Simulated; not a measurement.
# Tb2P2O8, r2SCAN: a self-consistent calculation at fixed positions

Program: an electronic-structure code (development build), plane waves with its own PAW datasets. The cell is disordered. It was generated, and needn't be a real material.

## Input

Lengths are in Å, energies in eV and positions fractional. Keys for the starting density, mixing and convergence are left out.

```yaml
crystal:
  lattice:
    - [5.152757, 0.57429, -0.43417]
    - [-1.14439, 6.099609, -0.628947]
    - [-0.596827, 0.009555, 4.973574]
  atoms:
    - { symbol: Tb, position: [0.079902, 0.195742, 0.401392] }
    - { symbol: Tb, position: [0.128555, 0.685789, 0.090431] }
    - { symbol: P, position: [0.795117, 0.809553, 0.580457] }
    - { symbol: P, position: [0.4426, 0.573463, 0.654309] }
    - { symbol: O, position: [0.710773, 0.393029, 0.059453] }
    - { symbol: O, position: [0.580026, 0.298527, 0.365776] }
    - { symbol: O, position: [0.630864, 0.671024, 0.114857] }
    - { symbol: O, position: [0.360494, 0.319568, 0.03436] }
    - { symbol: O, position: [0.965681, 0.282001, 0.884159] }
    - { symbol: O, position: [0.458544, 0.943686, 0.721271] }
    - { symbol: O, position: [0.555352, 0.087705, 0.062123] }
    - { symbol: O, position: [0.818714, 0.481016, 0.641357] }
kpoints:
  mp_grid: { grid: [4, 3, 4], shift: [0.5, 0.5, 0.5] }
magnetization:
  spin_polarized: false
scf:
  occupations: { method: fermi_dirac }
  lower_state_search: standard
hamiltonian:
  pseudopotentials: { kind: paw }
  xc: r2scan
basis:
  ecutwfc: 500
```

## Result

- Free energy: -25945.8284 eV per cell, -2162.1524 eV per atom (its zero depends on the PAW datasets)
- Energy extrapolated to zero smearing: -25945.6451 eV per cell
- Valence electrons: 96
- k-points at the start of the run: 24
- Spin: not polarised

Electrons near each atom are the smooth valence density's integral over a sphere (radii in Å: Tb 1.40, P 1.39, O 0.95). The spheres may overlap, only waves up to 11 Å⁻¹ are summed, and the values aren't ionic charges.

| Atom | Electrons |
|---|---|
| Tb 1 | 16.62 |
| Tb 2 | 16.67 |
| P 3 | 4.30 |
| P 4 | 4.30 |
| O 5 | 5.37 |
| O 6 | 5.43 |
| O 7 | 5.44 |
| O 8 | 5.40 |
| O 9 | 5.43 |
| O 10 | 5.40 |
| O 11 | 5.33 |
| O 12 | 5.51 |

Long-wave Fourier components of the smooth valence density, as its integral over the cell times exp(-iG·r), in electrons:

| h k l | d, Å | Re | Im |
|---|---|---|---|
| 0 1 0 | 6.198 | -10.7 | -11.1 |
| 1 0 0 | 5.080 | 5.94 | -2.24 |
| 0 0 1 | 4.887 | 10.9 | -12.2 |
| 1 -1 0 | 4.098 | -6.01 | -2.85 |
| 0 1 -1 | 4.021 | -4.29 | 9.77 |
| 1 0 -1 | 3.954 | 0.77 | 2.10 |
| 1 1 0 | 3.779 | -1.33 | -7.93 |
| 0 1 1 | 3.677 | -12.7 | 13.3 |
| 1 1 -1 | 3.348 | -5.36 | 24.5 |
| 1 -1 -1 | 3.318 | -12.9 | -2.13 |
| 1 0 1 | 3.206 | -11.2 | -6.33 |
| 0 2 0 | 3.099 | -20.0 | -8.12 |
| 1 -1 1 | 2.988 | -18.1 | -12.4 |
| 1 -2 0 | 2.748 | -5.01 | 20.3 |

This state isn't known to be the ground state.
